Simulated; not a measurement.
# Nb3Mn3Ge3, PBE +U: a self-consistent calculation at fixed positions

Program: an electronic-structure code (development build), plane waves with its own PAW datasets. The cell is disordered. It was generated, and needn't be a real material.

## Input

Lengths are in Å, energies in eV and positions fractional. Keys for the starting density, mixing and convergence are left out.

```yaml
crystal:
  lattice:
    - [4.774649, -0.422895, -0.672144]
    - [-0.539029, 4.733639, 0.457488]
    - [0.765182, 0.240335, 6.096174]
  atoms:
    - { symbol: Nb, position: [0.208501, 0.350266, 0.308697] }
    - { symbol: Nb, position: [0.226311, 0.88622, 0.090713] }
    - { symbol: Nb, position: [0.723315, 0.887325, 0.879995] }
    - { symbol: Mn, position: [0.150421, 0.872984, 0.62613] }
    - { symbol: Mn, position: [0.713554, 0.011704, 0.286147] }
    - { symbol: Mn, position: [0.350971, 0.410932, 0.894158] }
    - { symbol: Ge, position: [0.82072, 0.394978, 0.999472] }
    - { symbol: Ge, position: [0.642354, 0.564041, 0.502994] }
    - { symbol: Ge, position: [0.962872, 0.339327, 0.661957] }
kpoints:
  mp_grid: { grid: [4, 4, 3], shift: [0.5, 0.5, 0.0] }
magnetization:
  spin_polarized: false
scf:
  occupations: { method: methfessel_paxton, width: 0.0211 }
  lower_state_search: "off"
hamiltonian:
  pseudopotentials: { kind: paw }
  xc: pbe
  hubbard:
    projectors: all-electron-ortho-atomic
    sites:
      - { species: Mn, l: d, u_eff: 4.06 }
      - { species: Nb, l: d, u_eff: 2.81 }
basis:
  ecutwfc: 420
```

## Result

- Free energy: -38209.6320 eV per cell, -4245.5147 eV per atom (its zero depends on the PAW datasets)
- Energy extrapolated to zero smearing: -38209.6319 eV per cell
- Valence electrons: 126
- k-points at the start of the run: 24
- Spin: not polarised

Electrons near each atom are the smooth valence density's integral over a sphere (radii in Å: Nb 1.40, Mn 1.40, Ge 1.40). The spheres may overlap, only waves up to 11 Å⁻¹ are summed, and the values aren't ionic charges.

| Atom | Electrons |
|---|---|
| Nb 1 | 11.63 |
| Nb 2 | 11.53 |
| Nb 3 | 11.73 |
| Mn 4 | 14.50 |
| Mn 5 | 14.77 |
| Mn 6 | 14.98 |
| Ge 7 | 13.69 |
| Ge 8 | 13.35 |
| Ge 9 | 13.84 |

Eigenvalues of the Hubbard occupation matrices (for one spin):

- Nb 1 4d: 0.31 0.38 0.45 0.54 0.58
- Nb 2 4d: 0.27 0.34 0.40 0.53 0.62
- Nb 3 4d: 0.39 0.41 0.42 0.49 0.57
- Mn 4 3d: 0.20 0.26 0.79 0.84 0.86
- Mn 5 3d: 0.24 0.34 0.73 0.83 0.85
- Mn 6 3d: 0.38 0.48 0.64 0.74 0.79

Long-wave Fourier components of the smooth valence density, as its integral over the cell times exp(-iG·r), in electrons:

| h k l | d, Å | Re | Im |
|---|---|---|---|
| 0 0 1 | 6.105 | 4.78 | 7.18 |
| 1 0 0 | 4.731 | 8.48 | 4.85 |
| 0 1 0 | 4.646 | -6.54 | -6.27 |
| 0 1 1 | 3.928 | -2.38 | -17.0 |
| 1 0 1 | 3.752 | -0.85 | 7.08 |
| 1 -1 0 | 3.730 | 2.76 | 8.22 |
| 1 0 -1 | 3.727 | -8.34 | -9.72 |
| 0 1 -1 | 3.503 | 1.71 | 5.40 |
| 1 -1 -1 | 3.317 | -13.6 | -0.32 |
| 1 -1 1 | 3.063 | 0.87 | 4.61 |
| 0 0 2 | 3.052 | 6.30 | 0.59 |
| 1 1 0 | 3.013 | 4.71 | -6.35 |
| 1 1 1 | 2.794 | 6.97 | 16.0 |
| 0 1 2 | 2.702 | -11.0 | -1.64 |

This state isn't known to be the ground state.
